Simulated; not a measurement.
# Hg2Cs2Eu2Se6S, PBE: a self-consistent calculation at fixed positions

Program: an electronic-structure code (development build), plane waves with its own PAW datasets. The cell is a crystal's, with a point defect. It was generated, and needn't be a real material.

## Input

Lengths are in Å, energies in eV and positions fractional. Keys for the starting density, mixing and convergence are left out.

```yaml
crystal:
  lattice:
    - [4.131753, 0.054923, 0.129052]
    - [1.962867, -7.806446, 0.046458]
    - [-0.336093, -0.025089, -11.626956]
  atoms:
    - { symbol: Hg, position: [0.477207, 0.083502, 0.734382] }
    - { symbol: Hg, position: [0.593816, 0.879517, 0.266398] }
    - { symbol: Cs, position: [0.74094, 0.515405, 0.78789] }
    - { symbol: Cs, position: [0.183118, 0.529908, 0.243157] }
    - { symbol: Eu, position: [0.96866, 0.005904, 0.995838] }
    - { symbol: Eu, position: [0.01662, 0.977878, 0.497007] }
    - { symbol: Se, position: [0.40224, 0.219239, 0.949446] }
    - { symbol: Se, position: [0.622552, 0.745904, 0.439144] }
    - { symbol: Se, position: [0.617731, 0.744389, 0.042903] }
    - { symbol: Se, position: [0.297244, 0.286496, 0.535427] }
    - { symbol: Se, position: [0.038846, 0.843409, 0.771337] }
    - { symbol: Se, position: [0.980266, 0.10677, 0.270388] }
    - { symbol: S, position: [0.360183, 0.607129, 0.513271] }
kpoints:
  mp_grid: { grid: [5, 3, 2], shift: [0.5, 0.5, 0.0] }
magnetization:
  spin_polarized: false
scf:
  occupations: { method: fermi_dirac }
  lower_state_search: "off"
hamiltonian:
  pseudopotentials: { kind: paw }
  xc: pbe
basis:
  ecutwfc: 420
```

## Result

- Free energy: -90214.3398 eV per cell, -6939.5646 eV per atom (its zero depends on the PAW datasets)
- Energy extrapolated to zero smearing: -90213.5051 eV per cell
- Valence electrons: 194
- k-points at the start of the run: 16
- Spin: not polarised

Electrons near each atom are the smooth valence density's integral over a sphere (radii in Å: Hg 1.40, Cs 1.40, Eu 1.40, Se 1.40, S 1.32). The spheres may overlap, only waves up to 11 Å⁻¹ are summed, and the values aren't ionic charges.

| Atom | Electrons |
|---|---|
| Hg 1 | 18.54 |
| Hg 2 | 18.80 |
| Cs 3 | 6.71 |
| Cs 4 | 6.72 |
| Eu 5 | 14.79 |
| Eu 6 | 14.76 |
| Se 7 | 15.14 |
| Se 8 | 15.80 |
| Se 9 | 15.00 |
| Se 10 | 14.89 |
| Se 11 | 15.01 |
| Se 12 | 15.02 |
| S 13 | 5.64 |

Long-wave Fourier components of the smooth valence density, as its integral over the cell times exp(-iG·r), in electrons:

| h k l | d, Å | Re | Im |
|---|---|---|---|
| 0 0 1 | 11.611 | -6.91 | -1.22 |
| 0 1 0 | 7.832 | 59.6 | 14.2 |
| 0 1 1 | 6.503 | 22.1 | -2.72 |
| 0 1 -1 | 6.483 | -12.7 | -1.56 |
| 0 0 2 | 5.805 | 6.21 | 15.3 |
| 0 1 2 | 4.671 | -16.0 | 2.45 |
| 0 1 -2 | 4.657 | -6.95 | -11.4 |
| 1 0 0 | 4.015 | -12.5 | 1.23 |
| 1 1 0 | 3.964 | -19.5 | 4.19 |
| 0 2 0 | 3.916 | -9.55 | -3.21 |
| 0 0 3 | 3.870 | 2.63 | -0.27 |
| 1 0 -1 | 3.866 | -18.9 | 13.9 |
| 1 1 -1 | 3.818 | 25.0 | 2.25 |
| 1 0 1 | 3.727 | 14.9 | 7.66 |

This state isn't known to be the ground state.
